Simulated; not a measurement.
# Cu2Ga2S4, HSE06: a self-consistent calculation at fixed positions

Program: an electronic-structure code (development build), plane waves with its own PAW datasets. The cell is a known structure type with other elements put in, at an estimated volume. It was generated, and needn't be a real material.

## Input

Lengths are in Å, energies in eV and positions fractional. Keys for the starting density, mixing and convergence are left out.

```yaml
crystal:
  lattice:
    - [0.0, 5.440819, 0.0]
    - [5.440819, 0.0, 0.0]
    - [2.72041, 2.72041, -5.338086]
  atoms:
    - { symbol: Cu, position: [0.0, 0.0, 0.0] }
    - { symbol: Cu, position: [0.75, 0.25, 0.5] }
    - { symbol: Ga, position: [0.5, 0.5, 0.0] }
    - { symbol: Ga, position: [0.25, 0.75, 0.5] }
    - { symbol: S, position: [0.375, 0.37562, 0.75] }
    - { symbol: S, position: [0.62438, 0.125, 0.25] }
    - { symbol: S, position: [0.875, 0.87438, 0.75] }
    - { symbol: S, position: [0.12562, 0.625, 0.25] }
kpoints:
  mp_grid: { grid: [2, 2, 2], shift: [0, 0, 0] }
magnetization:
  spin_polarized: false
scf:
  occupations: { method: cold, width: 0.0828 }
hamiltonian:
  pseudopotentials: { kind: paw }
  xc: hse06
basis:
  ecutwfc: 420
```

## Result

The hybrid ran on the mesh above. Its free energy and density were then corrected to a 4×4×4 mesh, by adding the change that a PBE run showed between the two meshes.

- Free energy: -24431.1429 eV per cell, -3053.8929 eV per atom (its zero depends on the PAW datasets)
- Valence electrons: 88
- k-points at the start of the run: 4
- Spin: not polarised

Electrons near each atom are the smooth valence density's integral over a sphere (radii in Å: Cu 1.40, Ga 1.40, S 1.32). The spheres may overlap, only waves up to 11 Å⁻¹ are summed, and the values aren't ionic charges.

| Atom | Electrons |
|---|---|
| Cu 1 | 18.69 |
| Cu 2 | 18.69 |
| Ga 3 | 12.14 |
| Ga 4 | 12.14 |
| S 5 | 5.44 |
| S 6 | 5.44 |
| S 7 | 5.44 |
| S 8 | 5.44 |

Long-wave Fourier components of the smooth valence density, as its integral over the cell times exp(-iG·r), in electrons:

| h k l | d, Å | Re | Im |
|---|---|---|---|
| 0 1 0 | 4.848 | 6.06 | -6.06 |
| 0 1 1 | 4.848 | 6.06 | 6.06 |
| 1 0 0 | 4.848 | 6.06 | 6.06 |
| 1 0 1 | 4.848 | 6.06 | -6.06 |
| 1 1 0 | 3.121 | 48.1 | 11.3 |
| 1 1 2 | 3.121 | 48.1 | -11.3 |
| 1 -1 1 | 3.121 | 48.1 | 11.3 |
| 1 -1 -1 | 3.121 | 48.1 | -11.3 |
| 0 1 -1 | 2.978 | 5.70 | 5.70 |
| 1 0 -1 | 2.978 | 5.70 | -5.70 |
| 0 1 2 | 2.978 | 5.70 | -5.70 |
| 1 0 2 | 2.978 | 5.70 | 5.70 |
| 0 2 1 | 2.720 | 36.4 | 0.00 |
| 2 0 1 | 2.720 | 36.4 | 0.00 |

This state isn't known to be the ground state.
